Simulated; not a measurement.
# Cl2Br2Se2, PBE: a self-consistent calculation at fixed positions

Program: an electronic-structure code (development build), plane waves with its own PAW datasets. The cell is a known structure type with other elements put in, then strained and with its atoms displaced. It was generated, and needn't be a real material.

## Input

Lengths are in Å, energies in eV and positions fractional. Keys for the starting density, mixing and convergence are left out.

```yaml
crystal:
  lattice:
    - [6.37273, 0.01582, -0.072839]
    - [0.010843, 4.392165, -0.050286]
    - [-0.30896, -0.103179, 8.9593]
  atoms:
    - { symbol: Cl, position: [0.030691, 0.274947, 0.195531] }
    - { symbol: Cl, position: [0.95113, 0.73543, 0.788427] }
    - { symbol: Br, position: [0.725731, 0.263293, 0.042693] }
    - { symbol: Br, position: [0.269147, 0.730852, 0.97507] }
    - { symbol: Se, position: [0.342371, 0.233301, 0.372966] }
    - { symbol: Se, position: [0.631718, 0.792364, 0.640391] }
kpoints:
  mp_grid: { grid: [3, 4, 2], shift: [0.0, 0.0, 0.5] }
magnetization:
  spin_polarized: false
scf:
  occupations: { method: fermi_dirac }
  lower_state_search: "off"
hamiltonian:
  pseudopotentials: { kind: paw }
  xc: pbe
basis:
  ecutwfc: 420
```

## Result

- Free energy: -18659.9348 eV per cell, -3109.9891 eV per atom (its zero depends on the PAW datasets)
- Energy extrapolated to zero smearing: -18659.7467 eV per cell
- Valence electrons: 60
- k-points at the start of the run: 12
- Spin: not polarised

Electrons near each atom are the smooth valence density's integral over a sphere (radii in Å: Cl 1.28, Br 1.40, Se 1.40). The spheres may overlap, only waves up to 11 Å⁻¹ are summed, and the values aren't ionic charges.

| Atom | Electrons |
|---|---|
| Cl 1 | 6.07 |
| Cl 2 | 6.03 |
| Br 3 | 5.90 |
| Br 4 | 5.84 |
| Se 5 | 14.51 |
| Se 6 | 14.53 |

Long-wave Fourier components of the smooth valence density, as its integral over the cell times exp(-iG·r), in electrons:

| h k l | d, Å | Re | Im |
|---|---|---|---|
| 0 0 1 | 8.953 | -4.12 | 0.35 |
| 1 0 0 | 6.366 | -7.68 | -0.86 |
| 1 0 -1 | 5.304 | 29.4 | 3.10 |
| 1 0 1 | 5.080 | -3.61 | -0.17 |
| 0 0 2 | 4.477 | -2.84 | -1.52 |
| 0 1 0 | 4.391 | 2.60 | -0.33 |
| 0 1 -1 | 3.979 | 24.5 | -1.15 |
| 0 1 1 | 3.908 | -32.4 | 2.58 |
| 1 0 -2 | 3.744 | -27.1 | -3.16 |
| 1 1 0 | 3.622 | -16.9 | 0.16 |
| 1 -1 0 | 3.608 | 9.48 | 2.65 |
| 1 0 2 | 3.586 | 14.4 | -1.50 |
| 1 1 -1 | 3.411 | 18.6 | 0.65 |
| 1 -1 -1 | 3.355 | -10.5 | -0.03 |

This state isn't known to be the ground state.
